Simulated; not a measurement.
# VCr3, PBE: a self-consistent calculation at fixed positions

Program: an electronic-structure code (development build), plane waves with its own PAW datasets. The cell is a known structure type with other elements put in, at an estimated volume. It was generated, and needn't be a real material.

## Input

Lengths are in Å, energies in eV and positions fractional. Keys for the starting density, mixing and convergence are left out.

```yaml
crystal:
  lattice:
    - [0.0, 3.665986, 0.0]
    - [3.665986, 0.0, 0.0]
    - [1.832993, 1.832993, -3.72387]
  atoms:
    - { symbol: V, position: [0.0, 0.0, 0.0] }
    - { symbol: Cr, position: [0.75, 0.25, 0.5], spin: 1.69, spin_axis: [0.0, 0.0, 1.0] }
    - { symbol: Cr, position: [0.25, 0.75, 0.5], spin: 1.69, spin_axis: [0.9773, 0.0, -0.21185] }
    - { symbol: Cr, position: [0.5, 0.5, 0.0], spin: 1.69, spin_axis: [-0.41408, 0.0, -0.91024] }
kpoints:
  mp_grid: { grid: [6, 6, 5], shift: [0.0, 0.0, 0.0] }
magnetization:
  noncollinear: true
  spin_orbit: false
scf:
  occupations: { method: fermi_dirac }
hamiltonian:
  pseudopotentials: { kind: paw }
  xc: pbe
basis:
  ecutwfc: 420
```

## Result

The moments were held by a constraint that the input above leaves out: spin_locking {"lock_directions": true}.

- Free energy: -13044.2553 eV per cell, -3261.0638 eV per atom (its zero depends on the PAW datasets)
- Energy extrapolated to zero smearing: -13044.1301 eV per cell
- Valence electrons: 55
- k-points at the start of the run: 55
- Spin: spinor wavefunctions, with every site's spin moment under 0.01 μB

Electrons near each atom are the smooth valence density's integral over a sphere (radii in Å: V 1.40, Cr 1.40). The spheres may overlap, only waves up to 11 Å⁻¹ are summed, and the values aren't ionic charges.

| Atom | Electrons |
|---|---|
| V 1 | 12.59 |
| Cr 2 | 13.78 |
| Cr 3 | 13.78 |
| Cr 4 | 13.78 |

Long-wave Fourier components of the smooth valence density, as its integral over the cell times exp(-iG·r), in electrons:

| h k l | d, Å | Re | Im |
|---|---|---|---|
| 0 0 1 | 3.724 | -1.06 | 0.00 |
| 0 1 0 | 3.289 | -1.06 | 0.00 |
| 0 1 1 | 3.289 | -1.06 | 0.00 |
| 1 0 0 | 3.289 | -1.06 | 0.00 |
| 1 0 1 | 3.289 | -1.06 | 0.00 |
| 1 1 1 | 2.592 | -1.01 | 0.00 |
| 1 -1 0 | 2.592 | -1.01 | 0.00 |
| 1 1 0 | 2.127 | 27.0 | 0.00 |
| 1 1 2 | 2.127 | 27.0 | 0.00 |
| 1 -1 1 | 2.127 | 27.0 | 0.00 |
| 1 -1 -1 | 2.127 | 27.0 | 0.00 |
| 0 1 2 | 2.056 | -0.90 | 0.00 |
| 0 1 -1 | 2.056 | -0.90 | 0.00 |
| 1 0 2 | 2.056 | -0.90 | 0.00 |
